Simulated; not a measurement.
# Ca2F12Ti2, PBE +U: a self-consistent calculation at fixed positions

Program: an electronic-structure code (development build), plane waves with its own PAW datasets. The cell matches entry 1533036 of the Crystallography Open Database, at 1.032 times its volume per atom.

## Input

Lengths are in Å, energies in eV and positions fractional. Keys for the starting density, mixing and convergence are left out.

```yaml
crystal:
  lattice:
    - [0.0, 3.36744077, 9.52458127]
    - [-2.91629661, -1.68373049, 9.52458127]
    - [2.91629661, -1.68373049, 9.52458127]
  atoms:
    - { symbol: Ca, position: [0.25, 0.25, 0.25] }
    - { symbol: Ca, position: [0.75, 0.75, 0.75] }
    - { symbol: F, position: [0.362, 0.362, 0.872] }
    - { symbol: F, position: [0.862, 0.862, 0.372] }
    - { symbol: F, position: [0.372, 0.862, 0.862] }
    - { symbol: F, position: [0.872, 0.362, 0.362] }
    - { symbol: F, position: [0.362, 0.872, 0.362] }
    - { symbol: F, position: [0.862, 0.372, 0.862] }
    - { symbol: F, position: [0.138, 0.138, 0.628] }
    - { symbol: F, position: [0.638, 0.638, 0.128] }
    - { symbol: F, position: [0.138, 0.628, 0.138] }
    - { symbol: F, position: [0.638, 0.128, 0.638] }
    - { symbol: F, position: [0.128, 0.638, 0.638] }
    - { symbol: F, position: [0.628, 0.138, 0.138] }
    - { symbol: Ti, position: [0.0, 0.0, 0.0] }
    - { symbol: Ti, position: [0.5, 0.5, 0.5] }
kpoints:
  mp_grid: { grid: [4, 4, 4], shift: [0.5, 0.5, 0.5] }
magnetization:
  spin_polarized: true
scf:
  occupations: { method: fermi_dirac }
hamiltonian:
  pseudopotentials: { kind: paw }
  xc: pbe
  hubbard: { projectors: atomic, sites: [{ species: Ti, l: d, u_eff: 6.75 }] }
basis:
  ecutwfc: 420
```

## Result

- Free energy: -18342.7744 eV per cell, -1146.4234 eV per atom (its zero depends on the PAW datasets)
- Energy extrapolated to zero smearing: -18342.7744 eV per cell
- Valence electrons: 128
- k-points at the start of the run: 10
- Spin: collinear, with every site's spin moment under 0.01 μB

Electrons near each atom are the smooth valence density's integral over a sphere (radii in Å: Ca 1.40, F 0.96, Ti 1.40). The spheres may overlap, only waves up to 11 Å⁻¹ are summed, and the values aren't ionic charges.

| Atom | Electrons |
|---|---|
| Ca 1 | 8.66 |
| Ca 2 | 8.66 |
| F 3 | 6.73 |
| F 4 | 6.73 |
| F 5 | 6.73 |
| F 6 | 6.73 |
| F 7 | 6.73 |
| F 8 | 6.73 |
| F 9 | 6.73 |
| F 10 | 6.73 |
| F 11 | 6.73 |
| F 12 | 6.73 |
| F 13 | 6.73 |
| F 14 | 6.73 |
| Ti 15 | 11.47 |
| Ti 16 | 11.47 |

Long-wave Fourier components of the smooth valence density, as the integral over the cell of the density times exp(-iG·r), in electrons:

| h k l | d, Å | Re | Im |
|---|---|---|---|
| 1 1 0 | 4.762 | 4.06 | 0.00 |
| 0 1 1 | 4.762 | 4.06 | 0.00 |
| 1 0 1 | 4.762 | 4.06 | 0.00 |
| 2 2 2 | 4.762 | 31.0 | 0.00 |
| 2 1 1 | 4.124 | 54.4 | 0.00 |
| 1 2 1 | 4.124 | 54.4 | 0.00 |
| 1 1 2 | 4.124 | 54.4 | 0.00 |
| 0 1 -1 | 2.916 | 2.89 | 0.00 |
| 1 0 -1 | 2.916 | 2.89 | 0.00 |
| 1 -1 0 | 2.916 | 2.89 | 0.00 |
| 3 3 2 | 2.916 | 4.69 | 0.00 |
| 2 3 3 | 2.916 | 4.69 | 0.00 |
| 3 2 3 | 2.916 | 4.69 | 0.00 |
| 0 2 0 | 2.487 | -4.72 | 0.00 |

This state isn't known to be the ground state.
